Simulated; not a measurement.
# Se4TiZr, a composed functional: a self-consistent calculation at fixed positions

Program: an electronic-structure code (development build), plane waves with its own PAW datasets. The cell is disordered. It was generated, and needn't be a real material.

## Input

Lengths are in Å, energies in eV and positions fractional. Keys for the starting density, mixing and convergence are left out.

```yaml
crystal:
  lattice:
    - [5.591729, -0.485822, 1.310143]
    - [-0.762333, 5.221453, -0.230823]
    - [0.068654, -0.658938, 5.367708]
  atoms:
    - { symbol: Se, position: [0.990426, 0.278273, 0.76295] }
    - { symbol: Se, position: [0.985139, 0.872575, 0.091528] }
    - { symbol: Ti, position: [0.788841, 0.359483, 0.331045] }
    - { symbol: Se, position: [0.655994, 0.870132, 0.592808] }
    - { symbol: Se, position: [0.17352, 0.804385, 0.571921] }
    - { symbol: Zr, position: [0.407858, 0.535155, 0.042809] }
kpoints:
  mp_grid: { grid: [4, 4, 4], shift: [0.5, 0.5, 0.0] }
magnetization:
  spin_polarized: false
scf:
  occupations: { method: fermi_dirac, width: 0.0278 }
  lower_state_search: "off"
hamiltonian:
  pseudopotentials: { kind: paw }
  xc: { exchange: r2scan, correlation: pbe }
basis:
  ecutwfc: 500
```

## Result

- Free energy: -28607.3146 eV per cell, -4767.8858 eV per atom (its zero depends on the PAW datasets)
- Energy extrapolated to zero smearing: -28607.3045 eV per cell
- Valence electrons: 88
- k-points at the start of the run: 32
- Spin: not polarised

Electrons near each atom are the smooth valence density's integral over a sphere (radii in Å: Se 1.40, Ti 1.40, Zr 1.40). The spheres may overlap, only waves up to 11 Å⁻¹ are summed, and the values aren't ionic charges.

| Atom | Electrons |
|---|---|
| Se 1 | 14.91 |
| Se 2 | 14.90 |
| Ti 3 | 10.35 |
| Se 4 | 14.91 |
| Se 5 | 14.83 |
| Zr 6 | 9.61 |

Long-wave Fourier components of the smooth valence density, as its integral over the cell times exp(-iG·r), in electrons:

| h k l | d, Å | Re | Im |
|---|---|---|---|
| 1 0 0 | 5.469 | 21.4 | 5.93 |
| 0 0 1 | 5.205 | -7.33 | 8.94 |
| 0 1 0 | 5.102 | 6.31 | 13.8 |
| 1 0 1 | 4.264 | 10.5 | -1.46 |
| 1 -1 0 | 4.173 | -1.69 | 9.09 |
| 0 1 -1 | 3.872 | -9.73 | -13.2 |
| 1 -1 1 | 3.770 | 0.45 | -5.88 |
| 0 1 1 | 3.452 | -5.80 | -0.71 |
| 1 0 -1 | 3.416 | 0.38 | -8.76 |
| 1 1 0 | 3.405 | 16.9 | -3.08 |
| 1 1 1 | 2.931 | 17.1 | -3.28 |
| 1 -1 -1 | 2.907 | 35.9 | 3.03 |
| 1 1 -1 | 2.775 | -1.25 | 18.6 |
| 2 0 0 | 2.735 | 6.55 | -6.89 |

This state isn't known to be the ground state.
